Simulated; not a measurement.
# Pd6Nd2, PBE: a self-consistent calculation at fixed positions

Program: an electronic-structure code (development build), plane waves with its own PAW datasets. The cell matches entry 1523564 of the Crystallography Open Database, at 1.048 times its volume per atom.

## Input

Lengths are in Å, energies in eV and positions fractional. Keys for the starting density, mixing and convergence are left out.

```yaml
crystal:
  lattice:
    - [4.18513303, 0.0, 0.0]
    - [0.0, 4.18513303, 0.0]
    - [0.0, 0.0, 8.37026606]
  atoms:
    - { symbol: Pd, position: [0.0, 0.5, 0.25] }
    - { symbol: Pd, position: [0.0, 0.5, 0.75] }
    - { symbol: Pd, position: [0.5, 0.0, 0.25] }
    - { symbol: Pd, position: [0.5, 0.0, 0.75] }
    - { symbol: Pd, position: [0.5, 0.5, 0.0] }
    - { symbol: Pd, position: [0.5, 0.5, 0.5] }
    - { symbol: Nd, position: [0.0, 0.0, 0.0] }
    - { symbol: Nd, position: [0.0, 0.0, 0.5] }
kpoints:
  mp_grid: { grid: [4, 4, 2], shift: [0.0, 0.0, 0.5] }
magnetization:
  spin_polarized: true
scf:
  occupations: { method: gaussian, width: 0.0206 }
hamiltonian:
  pseudopotentials: { kind: paw }
  xc: pbe
basis:
  ecutwfc: 420
```

## Result

- Free energy: -56505.0153 eV per cell, -7063.1269 eV per atom (its zero depends on the PAW datasets)
- Energy extrapolated to zero smearing: -56505.0153 eV per cell
- Valence electrons: 136
- k-points at the start of the run: 16 (the crystal's symmetry wasn't imposed)
- Spin: collinear
- Total spin moment of the cell: about 6.2 μB

Electrons near each atom are the smooth valence density's integral over a sphere (radii in Å: Pd 1.40, Nd 1.40). The spheres may overlap, only waves up to 11 Å⁻¹ are summed, and the values aren't ionic charges. The spin moments are the program's own, from other spheres that don't overlap.

| Atom | Electrons | Spin moment, μB |
|---|---|---|
| Pd 1 | 17.27 | -0.03 |
| Pd 2 | 17.27 | -0.03 |
| Pd 3 | 17.27 | -0.03 |
| Pd 4 | 17.27 | -0.03 |
| Pd 5 | 17.28 | -0.02 |
| Pd 6 | 17.28 | -0.02 |
| Nd 7 | 11.68 | 3.05 |
| Nd 8 | 11.68 | 3.05 |

Long-wave Fourier components of the smooth valence density, as its integral over the cell times exp(-iG·r), in electrons:

| h k l | d, Å | Re | Im |
|---|---|---|---|
| 0 0 2 | 4.185 | -10.3 | 0.00 |
| 0 1 0 | 4.185 | -10.3 | 0.00 |
| 1 0 0 | 4.185 | -10.3 | 0.00 |
| 0 1 2 | 2.959 | -10.2 | 0.00 |
| 0 1 -2 | 2.959 | -10.2 | 0.00 |
| 1 0 2 | 2.959 | -10.2 | 0.00 |
| 1 0 -2 | 2.959 | -10.2 | 0.00 |
| 1 1 0 | 2.959 | -10.1 | 0.00 |
| 1 -1 0 | 2.959 | -10.1 | 0.00 |
| 1 1 2 | 2.416 | 66.3 | 0.00 |
| 1 1 -2 | 2.416 | 66.3 | 0.00 |
| 1 -1 2 | 2.416 | 66.3 | 0.00 |
| 1 -1 -2 | 2.416 | 66.3 | 0.00 |
| 0 0 4 | 2.093 | 54.5 | 0.00 |

This state isn't known to be the ground state. An open f shell has many self-consistent states, and a run often ends in a higher one.
